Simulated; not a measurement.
# Sr2In4Ni2, HSE06: a self-consistent calculation at fixed positions

Program: an electronic-structure code (development build), plane waves with its own PAW datasets. The cell is a known structure type with other elements put in, then strained and with its atoms displaced. It was generated, and needn't be a real material.

## Input

Lengths are in Å, energies in eV and positions fractional. Keys for the starting density, mixing and convergence are left out.

```yaml
crystal:
  lattice:
    - [4.298996, -0.085107, 0.007903]
    - [2.260014, -5.643878, -0.056277]
    - [-0.014369, -0.08433, -7.607713]
  atoms:
    - { symbol: Sr, position: [0.032159, 0.890925, 0.744729] }
    - { symbol: Sr, position: [0.919496, 0.125727, 0.254618] }
    - { symbol: In, position: [0.32652, 0.335145, 0.941804] }
    - { symbol: In, position: [0.663629, 0.669621, 0.447212] }
    - { symbol: In, position: [0.6816, 0.669212, 0.043812] }
    - { symbol: In, position: [0.320791, 0.320146, 0.557444] }
    - { symbol: Ni, position: [0.775119, 0.434935, 0.764543] }
    - { symbol: Ni, position: [0.20627, 0.557027, 0.243953] }
kpoints:
  mp_grid: { grid: [3, 2, 2], shift: [0, 0, 0] }
magnetization:
  spin_polarized: false
scf:
  occupations: { method: fermi_dirac, width: 0.0258 }
hamiltonian:
  pseudopotentials: { kind: paw }
  xc: hse06
basis:
  ecutwfc: 420
```

## Result

The hybrid ran on the mesh above. Its free energy and density were then corrected to a 5×3×3 mesh, by adding the change that a PBE run showed between the two meshes.

- Free energy: -41178.6516 eV per cell, -5147.3315 eV per atom (its zero depends on the PAW datasets)
- Valence electrons: 108
- k-points at the start of the run: 8
- Spin: not polarised

Electrons near each atom are the smooth valence density's integral over a sphere (radii in Å: Sr 1.40, In 1.40, Ni 1.38). The spheres may overlap, only waves up to 11 Å⁻¹ are summed, and the values aren't ionic charges.

| Atom | Electrons |
|---|---|
| Sr 1 | 8.06 |
| Sr 2 | 8.06 |
| In 3 | 11.65 |
| In 4 | 11.54 |
| In 5 | 11.62 |
| In 6 | 11.57 |
| Ni 7 | 17.75 |
| Ni 8 | 17.68 |

Long-wave Fourier components of the smooth valence density, as its integral over the cell times exp(-iG·r), in electrons:

| h k l | d, Å | Re | Im |
|---|---|---|---|
| 0 0 1 | 7.606 | 1.87 | 1.29 |
| 0 1 0 | 5.597 | -40.2 | -1.55 |
| 0 1 1 | 4.556 | 11.2 | 0.59 |
| 0 1 -1 | 4.462 | -17.3 | -0.20 |
| 1 1 0 | 4.065 | -4.76 | 1.13 |
| 1 0 0 | 3.959 | 0.75 | 1.91 |
| 0 0 2 | 3.803 | -13.3 | 2.46 |
| 1 1 1 | 3.591 | 15.6 | 1.46 |
| 1 1 -1 | 3.580 | -15.4 | -1.07 |
| 1 0 -1 | 3.529 | 15.5 | 2.89 |
| 1 0 1 | 3.495 | -14.3 | 0.04 |
| 0 1 2 | 3.178 | 7.80 | -0.37 |
| 0 1 -2 | 3.114 | 5.96 | 4.02 |
| 1 2 0 | 2.874 | 18.6 | -0.51 |

This state isn't known to be the ground state.
